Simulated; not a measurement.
# F6AgCr, r2SCAN: a self-consistent calculation at fixed positions

Program: an electronic-structure code (development build), plane waves with its own PAW datasets. The cell is a known structure type with other elements put in, at an estimated volume. It was generated, and needn't be a real material.

## Input

Lengths are in Å, energies in eV and positions fractional. Keys for the starting density, mixing and convergence are left out.

```yaml
crystal:
  lattice:
    - [4.95665981, 0.0, 0.0]
    - [-2.40884702, 4.38529089, 0.0]
    - [0.06553922, -2.61524792, 4.68316731]
  atoms:
    - { symbol: F, position: [0.2508, 0.8537, 0.7367] }
    - { symbol: F, position: [0.7492, 0.1463, 0.2633] }
    - { symbol: F, position: [0.5758, 0.4399, 0.7232] }
    - { symbol: F, position: [0.4242, 0.5601, 0.2768] }
    - { symbol: F, position: [0.8644, 0.1243, 0.7376] }
    - { symbol: F, position: [0.1356, 0.8757, 0.2624] }
    - { symbol: Ag, position: [0.0, 0.0, 0.0] }
    - { symbol: Cr, position: [0.5, 0.0, 0.5] }
kpoints:
  mp_grid: { grid: [4, 5, 4], shift: [0.5, 0.0, 0.5] }
magnetization:
  spin_polarized: true
scf:
  occupations: { method: fermi_dirac, width: 0.076 }
hamiltonian:
  pseudopotentials: { kind: paw }
  xc: r2scan
basis:
  ecutwfc: 500
```

## Result

- Free energy: -15845.0639 eV per cell, -1980.6330 eV per atom (its zero depends on the PAW datasets)
- Energy extrapolated to zero smearing: -15845.0500 eV per cell
- Valence electrons: 75
- k-points at the start of the run: 40
- Spin: collinear
- Total spin moment of the cell: about -1.0 μB

Electrons near each atom are the smooth valence density's integral over a sphere (radii in Å: F 0.96, Ag 1.40, Cr 1.40). The spheres may overlap, only waves up to 11 Å⁻¹ are summed, and the values aren't ionic charges. The spin moments are the program's own, from other spheres that don't overlap.

| Atom | Electrons | Spin moment, μB |
|---|---|---|
| F 1 | 6.76 | 0.07 |
| F 2 | 6.76 | 0.07 |
| F 3 | 6.72 | 0.05 |
| F 4 | 6.72 | 0.05 |
| F 5 | 6.75 | 0.08 |
| F 6 | 6.75 | 0.08 |
| Ag 7 | 18.22 | 0.68 |
| Cr 8 | 14.60 | -1.77 |

Long-wave Fourier components of the smooth valence density, as its integral over the cell times exp(-iG·r), in electrons:

| h k l | d, Å | Re | Im |
|---|---|---|---|
| 0 0 1 | 4.683 | 0.13 | 0.00 |
| 1 0 0 | 4.208 | 1.20 | 0.00 |
| 1 -1 0 | 4.113 | 1.63 | 0.00 |
| 0 1 -1 | 4.102 | 1.39 | 0.00 |
| 0 1 0 | 3.829 | 29.2 | 0.00 |
| 1 -1 1 | 3.638 | 27.7 | 0.00 |
| 1 0 -1 | 3.607 | 27.5 | 0.00 |
| 1 0 1 | 2.803 | 19.4 | 0.00 |
| 1 -1 -1 | 2.733 | 16.2 | 0.00 |
| 0 1 -2 | 2.655 | 16.5 | 0.00 |
| 1 1 -1 | 2.530 | 9.72 | 0.00 |
| 1 -2 1 | 2.498 | 2.61 | 0.00 |
| 2 -1 0 | 2.477 | 3.00 | 0.00 |
| 0 1 1 | 2.438 | 5.77 | 0.00 |

This state isn't known to be the ground state.
